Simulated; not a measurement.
# F6SnCu, r2SCAN: a self-consistent calculation at fixed positions

Program: an electronic-structure code (development build), plane waves with its own PAW datasets. The cell matches entry 8103869 of the Crystallography Open Database, at 0.986 times its volume per atom.

## Input

Lengths are in Å, energies in eV and positions fractional. Keys for the starting density, mixing and convergence are left out.

```yaml
crystal:
  lattice:
    - [5.47792452, 0.0, 0.0]
    - [-2.25395242, 4.5545314, 0.0]
    - [-0.23034558, -3.05526437, 4.24966694]
  atoms:
    - { symbol: F, position: [0.748, 0.118, 0.871] }
    - { symbol: F, position: [0.252, 0.882, 0.129] }
    - { symbol: F, position: [0.737, 0.876, 0.266] }
    - { symbol: F, position: [0.263, 0.124, 0.734] }
    - { symbol: Sn, position: [0.5, 0.0, 0.5] }
    - { symbol: Cu, position: [0.0, 0.0, 0.0], spin: 1.0 }
    - { symbol: F, position: [0.25, 0.497, 0.364] }
    - { symbol: F, position: [0.75, 0.503, 0.636] }
kpoints:
  mp_grid: { grid: [4, 5, 4], shift: [0.5, 0.0, 0.5] }
magnetization:
  spin_polarized: true
scf:
  occupations: { method: fermi_dirac }
hamiltonian:
  pseudopotentials: { kind: paw }
  xc: r2scan
basis:
  ecutwfc: 500
```

## Result

- Free energy: -17529.9672 eV per cell, -2191.2459 eV per atom (its zero depends on the PAW datasets)
- Energy extrapolated to zero smearing: -17529.9647 eV per cell
- Valence electrons: 75
- k-points at the start of the run: 40
- Spin: collinear
- Total spin moment of the cell: about 1.0 μB

Electrons near each atom are the smooth valence density's integral over a sphere (radii in Å: F 0.96, Sn 1.40, Cu 1.40). The spheres may overlap, only waves up to 11 Å⁻¹ are summed, and the values aren't ionic charges. The spin moments are the program's own, from other spheres that don't overlap.

| Atom | Electrons | Spin moment, μB |
|---|---|---|
| F 1 | 6.78 | 0.04 |
| F 2 | 6.78 | 0.04 |
| F 3 | 6.78 | 0.01 |
| F 4 | 6.78 | 0.01 |
| Sn 5 | 13.04 | 0.00 |
| Cu 6 | 18.72 | 0.81 |
| F 7 | 6.79 | 0.04 |
| F 8 | 6.79 | 0.04 |

Long-wave Fourier components of the smooth valence density, as its integral over the cell times exp(-iG·r), in electrons:

| h k l | d, Å | Re | Im |
|---|---|---|---|
| 1 0 0 | 4.608 | 4.87 | 0.00 |
| 0 1 -1 | 4.295 | 5.08 | 0.00 |
| 0 0 1 | 4.250 | 5.29 | 0.00 |
| 1 -1 0 | 4.192 | 5.91 | 0.00 |
| 1 0 -1 | 3.857 | 30.9 | 0.00 |
| 0 1 0 | 3.698 | 30.1 | 0.00 |
| 1 -1 1 | 3.696 | 29.9 | 0.00 |
| 1 1 -1 | 2.780 | 18.0 | 0.00 |
| 2 -1 0 | 2.723 | 15.5 | 0.00 |
| 1 0 1 | 2.695 | 16.0 | 0.00 |
| 0 1 -2 | 2.617 | 9.00 | 0.00 |
| 1 -1 -1 | 2.570 | 5.03 | 0.00 |
| 1 -2 1 | 2.540 | 5.66 | 0.00 |
| 2 0 -1 | 2.402 | 8.26 | 0.00 |

This state isn't known to be the ground state.
